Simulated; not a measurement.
# As2Na6, r2SCAN: a self-consistent calculation at fixed positions

Program: an electronic-structure code (development build), plane waves with its own PAW datasets. The cell is disordered. It was generated, and needn't be a real material.

## Input

Lengths are in Å, energies in eV and positions fractional. Keys for the starting density, mixing and convergence are left out.

```yaml
crystal:
  lattice:
    - [4.824773, 0.443353, 0.485306]
    - [-0.129316, 5.911762, 0.348888]
    - [-0.105737, 0.416414, 6.744042]
  atoms:
    - { symbol: As, position: [0.792639, 0.044979, 0.491453] }
    - { symbol: As, position: [0.564969, 0.409034, 0.557573] }
    - { symbol: Na, position: [0.015275, 0.664646, 0.960333] }
    - { symbol: Na, position: [0.057927, 0.278567, 0.725203] }
    - { symbol: Na, position: [0.501519, 0.899165, 0.815528] }
    - { symbol: Na, position: [0.27436, 0.801663, 0.435927] }
    - { symbol: Na, position: [0.193762, 0.34273, 0.292942] }
    - { symbol: Na, position: [0.782706, 0.099094, 0.109478] }
kpoints:
  mp_grid: { grid: [4, 3, 3], shift: [0.5, 0.5, 0.5] }
magnetization:
  spin_polarized: false
scf:
  occupations: { method: fermi_dirac }
  lower_state_search: "off"
hamiltonian:
  pseudopotentials: { kind: paw }
  xc: r2scan
basis:
  ecutwfc: 500
```

## Result

- Free energy: -18660.6074 eV per cell, -2332.5759 eV per atom (its zero depends on the PAW datasets)
- Energy extrapolated to zero smearing: -18660.5715 eV per cell
- Valence electrons: 84
- k-points at the start of the run: 18
- Spin: not polarised

Electrons near each atom are the smooth valence density's integral over a sphere (radii in Å: As 1.40, Na 1.40). The spheres may overlap, only waves up to 11 Å⁻¹ are summed, and the values aren't ionic charges.

| Atom | Electrons |
|---|---|
| As 1 | 14.21 |
| As 2 | 14.10 |
| Na 3 | 8.29 |
| Na 4 | 8.46 |
| Na 5 | 8.38 |
| Na 6 | 8.36 |
| Na 7 | 8.36 |
| Na 8 | 8.39 |

Long-wave Fourier components of the smooth valence density, as the integral over the cell of the density times exp(-iG·r), in electrons:

| h k l | d, Å | Re | Im |
|---|---|---|---|
| 0 0 1 | 6.686 | -20.1 | 5.46 |
| 0 1 0 | 5.868 | 7.25 | -11.1 |
| 1 0 0 | 4.840 | 1.90 | 6.63 |
| 0 1 1 | 4.685 | -1.78 | 8.84 |
| 0 1 -1 | 4.179 | 2.56 | 12.2 |
| 1 0 1 | 4.081 | 8.38 | -7.34 |
| 1 1 0 | 3.859 | 9.64 | 11.0 |
| 1 0 -1 | 3.777 | 14.6 | 3.00 |
| 1 -1 0 | 3.620 | -7.68 | 18.5 |
| 1 1 1 | 3.566 | -9.34 | -4.71 |
| 0 0 2 | 3.343 | 13.8 | 2.06 |
| 1 -1 -1 | 3.196 | -12.2 | -0.68 |
| 1 -1 1 | 3.170 | -5.16 | -4.89 |
| 1 1 -1 | 3.156 | -30.1 | 5.88 |

This state isn't known to be the ground state.
